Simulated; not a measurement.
# F6CdTi, PBE: a self-consistent calculation at fixed positions

Program: an electronic-structure code (development build), plane waves with its own PAW datasets. The cell is strained, with displaced atoms. It was generated, and needn't be a real material.

## Input

Lengths are in Å, energies in eV and positions fractional. Keys for the starting density, mixing and convergence are left out.

```yaml
crystal:
  lattice:
    - [5.290392, 0.002748, 0.023946]
    - [-2.642816, 4.568912, -0.004491]
    - [-2.623271, 1.529679, 4.663666]
  atoms:
    - { symbol: F, position: [0.384168, 0.959736, 0.215154] }
    - { symbol: F, position: [0.074227, 0.237523, 0.210753] }
    - { symbol: F, position: [0.798092, 0.614236, 0.228541] }
    - { symbol: F, position: [0.576591, 0.007409, 0.783545] }
    - { symbol: F, position: [0.966719, 0.748234, 0.806682] }
    - { symbol: F, position: [0.225704, 0.40114, 0.752254] }
    - { symbol: Cd, position: [0.951321, 0.992196, 0.961928] }
    - { symbol: Ti, position: [0.455988, 0.527604, 0.467162] }
kpoints:
  mp_grid: { grid: [4, 4, 4], shift: [0.0, 0.0, 0.0] }
magnetization:
  spin_polarized: false
scf:
  occupations: { method: fermi_dirac }
  lower_state_search: "off"
hamiltonian:
  pseudopotentials: { kind: paw }
  xc: pbe
basis:
  ecutwfc: 420
```

## Result

- Free energy: -15601.9374 eV per cell, -1950.2422 eV per atom (its zero depends on the PAW datasets)
- Energy extrapolated to zero smearing: -15601.8965 eV per cell
- Valence electrons: 74
- k-points at the start of the run: 36
- Spin: not polarised

Electrons near each atom are the smooth valence density's integral over a sphere (radii in Å: F 0.96, Cd 1.40, Ti 1.40). The spheres may overlap, only waves up to 11 Å⁻¹ are summed, and the values aren't ionic charges.

| Atom | Electrons |
|---|---|
| F 1 | 6.63 |
| F 2 | 6.67 |
| F 3 | 6.71 |
| F 4 | 6.78 |
| F 5 | 6.70 |
| F 6 | 6.65 |
| Cd 7 | 20.07 |
| Ti 8 | 10.17 |

Long-wave Fourier components of the smooth valence density, as the integral over the cell of the density times exp(-iG·r), in electrons:

| h k l | d, Å | Re | Im |
|---|---|---|---|
| 0 0 1 | 4.673 | 14.6 | 1.94 |
| 1 0 0 | 4.366 | 11.3 | -0.52 |
| 1 -1 -1 | 4.343 | 12.5 | -1.60 |
| 0 1 0 | 4.341 | 10.4 | 4.12 |
| 1 -1 0 | 3.843 | 20.7 | 6.27 |
| 0 1 1 | 3.834 | 22.3 | 5.35 |
| 1 0 -1 | 3.818 | 23.6 | 3.22 |
| 1 0 1 | 2.796 | 19.2 | 8.77 |
| 0 1 -1 | 2.777 | 22.4 | -3.14 |
| 1 -1 -2 | 2.774 | 17.8 | -1.40 |
| 2 -1 -1 | 2.645 | 3.05 | 7.62 |
| 1 1 0 | 2.641 | -0.21 | 4.52 |
| 1 -2 -1 | 2.639 | 7.39 | 3.44 |
| 1 -1 1 | 2.397 | 0.40 | -0.78 |

This state isn't known to be the ground state.
